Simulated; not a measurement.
# Rb2Cl6Pb, a composed functional: a self-consistent calculation at fixed positions

Program: an electronic-structure code (development build), plane waves with its own PAW datasets. The cell is a crystal's, with a point defect. It was generated, and needn't be a real material. It carries a charge of +2 e.

## Input

Lengths are in Å, energies in eV and positions fractional. Keys for the starting density, mixing and convergence are left out.

```yaml
crystal:
  lattice:
    - [-0.018404, 5.25922, 5.167643]
    - [5.107072, 0.024652, 5.124586]
    - [5.154606, 5.263698, -0.022881]
  atoms:
    - { symbol: Rb, position: [0.238807, 0.217051, 0.263913] }
    - { symbol: Rb, position: [0.773258, 0.730131, 0.734025] }
    - { symbol: Cl, position: [0.748994, 0.256561, 0.245318] }
    - { symbol: Cl, position: [0.248905, 0.768343, 0.230384] }
    - { symbol: Pb, position: [0.25041, 0.750017, 0.751147] }
    - { symbol: Cl, position: [0.744268, 0.268105, 0.762482] }
    - { symbol: Cl, position: [0.222684, 0.248172, 0.768298] }
    - { symbol: Cl, position: [0.756637, 0.763909, 0.22559] }
    - { symbol: Cl, position: [0.994909, 0.975763, 0.009701] }
kpoints:
  mp_grid: { grid: [3, 3, 3], shift: [0.5, 0.5, 0.5] }
magnetization:
  spin_polarized: false
scf:
  occupations: { method: fermi_dirac }
  lower_state_search: "off"
hamiltonian:
  pseudopotentials: { kind: paw }
  xc:
    exchange: { pbe: { weight: 1.0, kappa: 0.734, mu: 0.1545 } }
    correlation: lyp
total_charge: 2
basis:
  ecutwfc: 420
```

## Result

- Free energy: -24641.7810 eV per cell, -2737.9757 eV per atom (its zero depends on the PAW datasets)
- Energy extrapolated to zero smearing: -24641.6801 eV per cell
- Valence electrons: 72
- k-points at the start of the run: 14
- Spin: not polarised

Electrons near each atom are the smooth valence density's integral over a sphere (radii in Å: Rb 1.40, Cl 1.28, Pb 1.40). The spheres may overlap, only waves up to 11 Å⁻¹ are summed, and the values aren't ionic charges.

| Atom | Electrons |
|---|---|
| Rb 1 | 7.39 |
| Rb 2 | 7.39 |
| Cl 3 | 5.94 |
| Cl 4 | 5.96 |
| Pb 5 | 11.67 |
| Cl 6 | 5.96 |
| Cl 7 | 5.96 |
| Cl 8 | 5.97 |
| Cl 9 | 6.02 |

Long-wave Fourier components of the smooth valence density, as the integral over the cell of the density times exp(-iG·r), in electrons:

| h k l | d, Å | Re | Im |
|---|---|---|---|
| 0 0 1 | 6.012 | 7.35 | 5.03 |
| 1 0 0 | 6.005 | 8.18 | -5.05 |
| 1 1 1 | 5.976 | 6.19 | 5.69 |
| 0 1 0 | 5.939 | 6.47 | 6.01 |
| 1 0 1 | 5.249 | 8.25 | 0.80 |
| 1 1 0 | 5.157 | 8.58 | -2.24 |
| 0 1 1 | 5.140 | -1.71 | -2.75 |
| 2 1 1 | 3.686 | 10.2 | 0.99 |
| 1 1 2 | 3.683 | 1.18 | 2.79 |
| 0 1 -1 | 3.671 | 10.2 | 3.97 |
| 1 0 -1 | 3.664 | 1.28 | -0.42 |
| 1 -1 0 | 3.662 | 0.93 | -3.20 |
| 1 2 1 | 3.617 | 0.39 | 2.85 |
| 1 0 2 | 3.159 | 4.39 | 3.94 |

This state isn't known to be the ground state.
